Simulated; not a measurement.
# Fe2Sr2Pb2, PBEsol with spin-orbit coupling: a self-consistent calculation at fixed positions

Program: an electronic-structure code (development build), plane waves with its own PAW datasets. The cell is a known structure type with other elements put in, then strained and with its atoms displaced. It was generated, and needn't be a real material.

## Input

Lengths are in Å, energies in eV and positions fractional. Keys for the starting density, mixing and convergence are left out.

```yaml
crystal:
  lattice:
    - [4.624916, 0.058244, 0.08428]
    - [0.058244, 4.754599, 0.044052]
    - [0.140286, 0.073325, 7.64252]
  atoms:
    - { symbol: Fe, position: [0.760092, 0.257904, 0.505403] }
    - { symbol: Fe, position: [0.250614, 0.76675, 0.495209] }
    - { symbol: Sr, position: [0.250991, 0.276033, 0.15429] }
    - { symbol: Sr, position: [0.77679, 0.763522, 0.815256] }
    - { symbol: Pb, position: [0.241407, 0.22234, 0.711049] }
    - { symbol: Pb, position: [0.742576, 0.711553, 0.282883] }
kpoints:
  mp_grid: { grid: [4, 4, 3], shift: [0.5, 0.5, 0.0] }
magnetization:
  noncollinear: true
  spin_orbit: true
scf:
  occupations: { method: fermi_dirac, width: 0.0428 }
hamiltonian:
  pseudopotentials: { kind: paw_fr }
  xc: pbesol
basis:
  ecutwfc: 420
```

## Result

- Free energy: -39466.9721 eV per cell, -6577.8287 eV per atom (its zero depends on the PAW datasets)
- Energy extrapolated to zero smearing: -39466.9383 eV per cell
- Valence electrons: 80
- k-points at the start of the run: 24
- Spin: spinor wavefunctions, with every site's spin moment under 0.01 μB

Electrons near each atom are the smooth valence density's integral over a sphere (radii in Å: Fe 1.40, Sr 1.40, Pb 1.40). The spheres may overlap, only waves up to 11 Å⁻¹ are summed, and the values aren't ionic charges.

| Atom | Electrons |
|---|---|
| Fe 1 | 15.25 |
| Fe 2 | 15.24 |
| Sr 3 | 8.02 |
| Sr 4 | 8.05 |
| Pb 5 | 12.22 |
| Pb 6 | 12.19 |

Long-wave Fourier components of the smooth valence density, as its integral over the cell times exp(-iG·r), in electrons:

| h k l | d, Å | Re | Im |
|---|---|---|---|
| 0 0 1 | 7.638 | -27.7 | 0.75 |
| 0 1 0 | 4.753 | -0.47 | -0.13 |
| 1 0 0 | 4.622 | 2.02 | -0.11 |
| 0 1 1 | 4.069 | 7.74 | 4.63 |
| 1 0 1 | 4.019 | 6.97 | 1.29 |
| 0 1 -1 | 4.003 | -9.70 | -5.67 |
| 1 0 -1 | 3.892 | -7.67 | -2.56 |
| 0 0 2 | 3.819 | 2.55 | -1.93 |
| 1 1 0 | 3.354 | -2.28 | -4.82 |
| 1 -1 0 | 3.274 | 2.37 | -3.26 |
| 1 1 1 | 3.116 | -25.3 | 4.03 |
| 1 1 -1 | 3.028 | -23.2 | 4.66 |
| 1 -1 1 | 3.023 | 24.4 | 2.22 |
| 0 1 2 | 3.004 | -14.2 | -1.91 |

A later search on this cell and these settings reached a state 228 meV per atom lower, so the state above isn't the ground state.
